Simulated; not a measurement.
# Ir6P6Ca3, a composed functional: a self-consistent calculation at fixed positions

Program: an electronic-structure code (development build), plane waves with its own PAW datasets. The cell is a crystal's, with a point defect. It was generated, and needn't be a real material.

## Input

Lengths are in Å, energies in eV and positions fractional. Keys for the starting density, mixing and convergence are left out.

```yaml
crystal:
  lattice:
    - [6.607913, -0.059761, 0.034242]
    - [-3.355711, 5.740307, -0.104035]
    - [0.036422, -0.106752, 7.128088]
  atoms:
    - { symbol: Ir, position: [0.189061, 0.035029, 0.162962] }
    - { symbol: Ir, position: [0.98802, 0.117352, 0.827795] }
    - { symbol: Ir, position: [0.890224, 0.888406, 0.492933] }
    - { symbol: P, position: [0.509858, 0.995781, 0.646086] }
    - { symbol: Ir, position: [0.0231, 0.542422, 0.364274] }
    - { symbol: Ir, position: [0.445106, 0.445383, 0.993534] }
    - { symbol: P, position: [0.234866, 0.887866, 0.462034] }
    - { symbol: P, position: [0.09723, 0.303432, 0.116806] }
    - { symbol: P, position: [0.656284, 0.76695, 0.790421] }
    - { symbol: P, position: [0.89627, 0.2647, 0.575734] }
    - { symbol: Ir, position: [0.338719, 0.093397, 0.860053] }
    - { symbol: P, position: [0.725881, 0.639646, 0.181855] }
    - { symbol: Ca, position: [0.582886, 0.970587, 0.168304] }
    - { symbol: Ca, position: [0.978783, 0.594954, 0.867349] }
    - { symbol: Ca, position: [0.392542, 0.415292, 0.488542] }
kpoints:
  mp_grid: { grid: [3, 3, 3], shift: [0.5, 0.0, 0.0] }
magnetization:
  spin_polarized: false
scf:
  occupations: { method: fermi_dirac }
  lower_state_search: "off"
hamiltonian:
  pseudopotentials: { kind: paw }
  xc:
    exchange: { pbe: { weight: 1.0, kappa: 0.557, mu: 0.2031 } }
    correlation: pbesol
basis:
  ecutwfc: 420
```

## Result

- Free energy: -81454.1408 eV per cell, -5430.2761 eV per atom (its zero depends on the PAW datasets)
- Energy extrapolated to zero smearing: -81453.9880 eV per cell
- Valence electrons: 162
- k-points at the start of the run: 14
- Spin: not polarised

Electrons near each atom are the smooth valence density's integral over a sphere (radii in Å: Ir 1.40, P 1.39, Ca 1.40). The spheres may overlap, only waves up to 11 Å⁻¹ are summed, and the values aren't ionic charges.

| Atom | Electrons |
|---|---|
| Ir 1 | 16.41 |
| Ir 2 | 16.50 |
| Ir 3 | 16.10 |
| P 4 | 5.32 |
| Ir 5 | 16.32 |
| Ir 6 | 16.80 |
| P 7 | 5.75 |
| P 8 | 5.52 |
| P 9 | 5.00 |
| P 10 | 5.17 |
| Ir 11 | 16.82 |
| P 12 | 5.04 |
| Ca 13 | 8.53 |
| Ca 14 | 8.52 |
| Ca 15 | 8.49 |

Long-wave Fourier components of the smooth valence density, as the integral over the cell of the density times exp(-iG·r), in electrons:

| h k l | d, Å | Re | Im |
|---|---|---|---|
| 0 0 1 | 7.125 | 11.9 | 0.53 |
| 1 -1 0 | 5.763 | 27.8 | -12.8 |
| 0 1 0 | 5.708 | 17.7 | -8.82 |
| 1 0 0 | 5.674 | 18.8 | -18.9 |
| 1 -1 1 | 4.534 | 7.06 | 0.24 |
| 0 1 -1 | 4.521 | -6.60 | -27.4 |
| 1 0 -1 | 4.453 | -14.6 | -13.9 |
| 1 -1 -1 | 4.430 | 15.3 | -16.2 |
| 1 0 1 | 4.425 | -22.9 | -17.4 |
| 0 1 1 | 4.391 | 15.5 | -8.89 |
| 0 0 2 | 3.563 | 9.45 | 19.7 |
| 1 -2 0 | 3.323 | 6.39 | 3.80 |
| 2 -1 0 | 3.303 | -28.6 | -1.27 |
| 1 1 0 | 3.272 | -12.5 | 3.35 |

This state isn't known to be the ground state.
